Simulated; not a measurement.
# Ga3LuH, a composed functional: a self-consistent calculation at fixed positions

Program: an electronic-structure code (development build), plane waves with its own PAW datasets. The cell is a crystal's, with a point defect. It was generated, and needn't be a real material.

## Input

Lengths are in Å, energies in eV and positions fractional. Keys for the starting density, mixing and convergence are left out.

```yaml
crystal:
  lattice:
    - [4.224937, -0.011417, 0.010476]
    - [-0.011417, 4.223426, 0.0093]
    - [0.010476, 0.0093, 4.223739]
  atoms:
    - { symbol: Ga, position: [0.013721, 0.498828, 0.497632] }
    - { symbol: Ga, position: [0.510342, 0.99332, 0.494581] }
    - { symbol: Ga, position: [0.499288, 0.508279, 0.003818] }
    - { symbol: Lu, position: [0.9845, 0.001208, 0.993028] }
    - { symbol: H, position: [0.532568, 0.468951, 0.445187] }
kpoints:
  mp_grid: { grid: [4, 4, 4], shift: [0.5, 0.5, 0.5] }
magnetization:
  spin_polarized: false
scf:
  occupations: { method: fermi_dirac }
  lower_state_search: "off"
hamiltonian:
  pseudopotentials: { kind: paw }
  xc: { exchange: r2scan, correlation: pbe }
basis:
  ecutwfc: 500
```

## Result

- Free energy: -26126.7471 eV per cell, -5225.3494 eV per atom (its zero depends on the PAW datasets)
- Energy extrapolated to zero smearing: -26126.7104 eV per cell
- Valence electrons: 65
- k-points at the start of the run: 32
- Spin: not polarised

Electrons near each atom are the smooth valence density's integral over a sphere (radii in Å: Ga 1.40, Lu 1.40, H 0.66). The spheres may overlap, only waves up to 11 Å⁻¹ are summed, and the values aren't ionic charges.

| Atom | Electrons |
|---|---|
| Ga 1 | 12.00 |
| Ga 2 | 12.01 |
| Ga 3 | 12.05 |
| Lu 4 | 22.93 |
| H 5 | 0.67 |

Long-wave Fourier components of the smooth valence density, as the integral over the cell of the density times exp(-iG·r), in electrons:

| h k l | d, Å | Re | Im |
|---|---|---|---|
| 1 0 0 | 4.225 | 8.74 | 1.87 |
| 0 0 1 | 4.224 | 8.87 | -0.13 |
| 0 1 0 | 4.223 | 8.86 | 0.62 |
| 1 -1 0 | 2.995 | 8.67 | 3.87 |
| 1 0 1 | 2.994 | 8.53 | 3.06 |
| 0 1 1 | 2.993 | 8.67 | 1.20 |
| 0 1 -1 | 2.980 | 8.63 | -0.86 |
| 1 0 -1 | 2.980 | 8.58 | 0.31 |
| 1 1 0 | 2.979 | 8.63 | 2.03 |
| 1 -1 1 | 2.444 | 38.1 | 1.27 |
| 1 -1 -1 | 2.443 | 38.3 | -0.03 |
| 1 1 1 | 2.442 | 38.2 | 0.77 |
| 1 1 -1 | 2.427 | 38.1 | -0.50 |
| 2 0 0 | 2.112 | 35.0 | 0.21 |

This state isn't known to be the ground state.
